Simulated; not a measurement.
# S4Gd2Y2, a composed functional: a self-consistent calculation at fixed positions

Program: an electronic-structure code (development build), plane waves with its own PAW datasets. The cell is a known structure type with other elements put in, at an estimated volume. It was generated, and needn't be a real material.

## Input

Lengths are in Å, energies in eV and positions fractional. Keys for the starting density, mixing and convergence are left out.

```yaml
crystal:
  lattice:
    - [0.0, 5.253222, 0.0]
    - [5.253222, 0.0, 0.0]
    - [2.626611, 2.626611, -5.928204]
  atoms:
    - { symbol: S, position: [0.219, 0.219, 0.562] }
    - { symbol: S, position: [0.969, 0.469, 0.062] }
    - { symbol: S, position: [0.531, 0.031, 0.938] }
    - { symbol: S, position: [0.781, 0.781, 0.438] }
    - { symbol: Gd, position: [0.0, 0.0, 0.0] }
    - { symbol: Gd, position: [0.75, 0.25, 0.5] }
    - { symbol: "Y", position: [0.5, 0.5, 0.0] }
    - { symbol: "Y", position: [0.25, 0.75, 0.5] }
kpoints:
  mp_grid: { grid: [4, 4, 3], shift: [0.0, 0.0, 0.5] }
magnetization:
  spin_polarized: false
scf:
  occupations: { method: gaussian, width: 0.0101 }
  lower_state_search: standard
hamiltonian:
  pseudopotentials: { kind: paw }
  xc: { exchange: r2scan, correlation: pbe }
basis:
  ecutwfc: 500
```

## Result

- Free energy: -30033.5016 eV per cell, -3754.1877 eV per atom (its zero depends on the PAW datasets)
- Energy extrapolated to zero smearing: -30033.5014 eV per cell
- Valence electrons: 82
- k-points at the start of the run: 26 (the crystal's symmetry wasn't imposed)
- Spin: not polarised

Electrons near each atom are the smooth valence density's integral over a sphere (radii in Å: S 1.32, Gd 1.40, Y 1.40). The spheres may overlap, only waves up to 11 Å⁻¹ are summed, and the values aren't ionic charges.

| Atom | Electrons |
|---|---|
| S 1 | 5.66 |
| S 2 | 5.66 |
| S 3 | 5.66 |
| S 4 | 5.66 |
| Gd 5 | 16.14 |
| Gd 6 | 16.14 |
| Y 7 | 8.95 |
| Y 8 | 8.95 |

Long-wave Fourier components of the smooth valence density, as its integral over the cell times exp(-iG·r), in electrons:

| h k l | d, Å | Re | Im |
|---|---|---|---|
| 0 1 0 | 4.803 | 8.11 | -8.11 |
| 0 1 1 | 4.803 | 8.11 | 8.11 |
| 1 0 0 | 4.803 | 8.10 | 8.10 |
| 1 0 1 | 4.803 | 8.10 | -8.10 |
| 0 1 2 | 3.158 | 2.22 | -2.22 |
| 0 1 -1 | 3.158 | 2.22 | 2.22 |
| 1 0 2 | 3.158 | 2.21 | 2.21 |
| 1 0 -1 | 3.158 | 2.22 | -2.22 |
| 1 1 0 | 3.148 | 22.3 | 0.00 |
| 1 1 2 | 3.148 | 22.3 | 0.00 |
| 1 -1 1 | 3.148 | 22.3 | 0.00 |
| 1 -1 -1 | 3.148 | 22.3 | 0.00 |
| 0 0 2 | 2.964 | 39.2 | 0.00 |
| 0 2 1 | 2.627 | 35.6 | 0.00 |

This state isn't known to be the ground state.
